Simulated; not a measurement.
# EuHSiNi, PBE: a self-consistent calculation at fixed positions

Program: an electronic-structure code (development build), plane waves with its own PAW datasets. The cell is a known structure type with other elements put in, at an estimated volume. It was generated, and needn't be a real material.

## Input

Lengths are in Å, energies in eV and positions fractional. Keys for the starting density, mixing and convergence are left out.

```yaml
crystal:
  lattice:
    - [4.08812489, 0.0, 0.0]
    - [-2.04406244, 3.54042152, 0.0]
    - [0.0, 0.0, 5.00886803]
  atoms:
    - { symbol: Eu, position: [0.0, 0.0, 0.0] }
    - { symbol: H, position: [0.6667, 0.3333, 0.8759] }
    - { symbol: Si, position: [0.3333, 0.6667, 0.4555] }
    - { symbol: Ni, position: [0.6667, 0.3333, 0.5423] }
kpoints:
  mp_grid: { grid: [5, 5, 4], shift: [0.0, 0.0, 0.5] }
magnetization:
  spin_polarized: false
scf:
  occupations: { method: fermi_dirac }
  lower_state_search: "off"
hamiltonian:
  pseudopotentials: { kind: paw }
  xc: pbe
basis:
  ecutwfc: 420
```

## Result

- Free energy: -15253.0710 eV per cell, -3813.2678 eV per atom (its zero depends on the PAW datasets)
- Energy extrapolated to zero smearing: -15252.6266 eV per cell
- Valence electrons: 40
- k-points at the start of the run: 30
- Spin: not polarised

Electrons near each atom are the smooth valence density's integral over a sphere (radii in Å: Eu 1.40, H 0.66, Si 1.40, Ni 1.38). The spheres may overlap, only waves up to 11 Å⁻¹ are summed, and the values aren't ionic charges.

| Atom | Electrons |
|---|---|
| Eu 1 | 14.64 |
| H 2 | 0.66 |
| Si 3 | 3.21 |
| Ni 4 | 17.66 |

Long-wave Fourier components of the smooth valence density, as its integral over the cell times exp(-iG·r), in electrons:

| h k l | d, Å | Re | Im |
|---|---|---|---|
| 0 0 1 | 5.009 | -4.13 | 4.11 |
| 0 1 0 | 3.540 | 2.48 | -12.0 |
| 1 0 0 | 3.540 | 2.48 | 12.0 |
| 1 -1 0 | 3.540 | 2.47 | -12.0 |
| 0 1 1 | 2.891 | 19.6 | 8.10 |
| 0 1 -1 | 2.891 | 12.2 | 11.8 |
| 1 0 1 | 2.891 | 12.2 | -11.8 |
| 1 0 -1 | 2.891 | 19.6 | -8.10 |
| 1 -1 1 | 2.891 | 19.6 | 8.09 |
| 1 -1 -1 | 2.891 | 12.2 | 11.8 |
| 0 0 2 | 2.504 | 19.0 | -5.38 |
| 0 1 2 | 2.045 | -2.70 | -5.44 |
| 0 1 -2 | 2.045 | 5.89 | -10.4 |
| 1 0 2 | 2.045 | 5.89 | 10.4 |

This state isn't known to be the ground state.
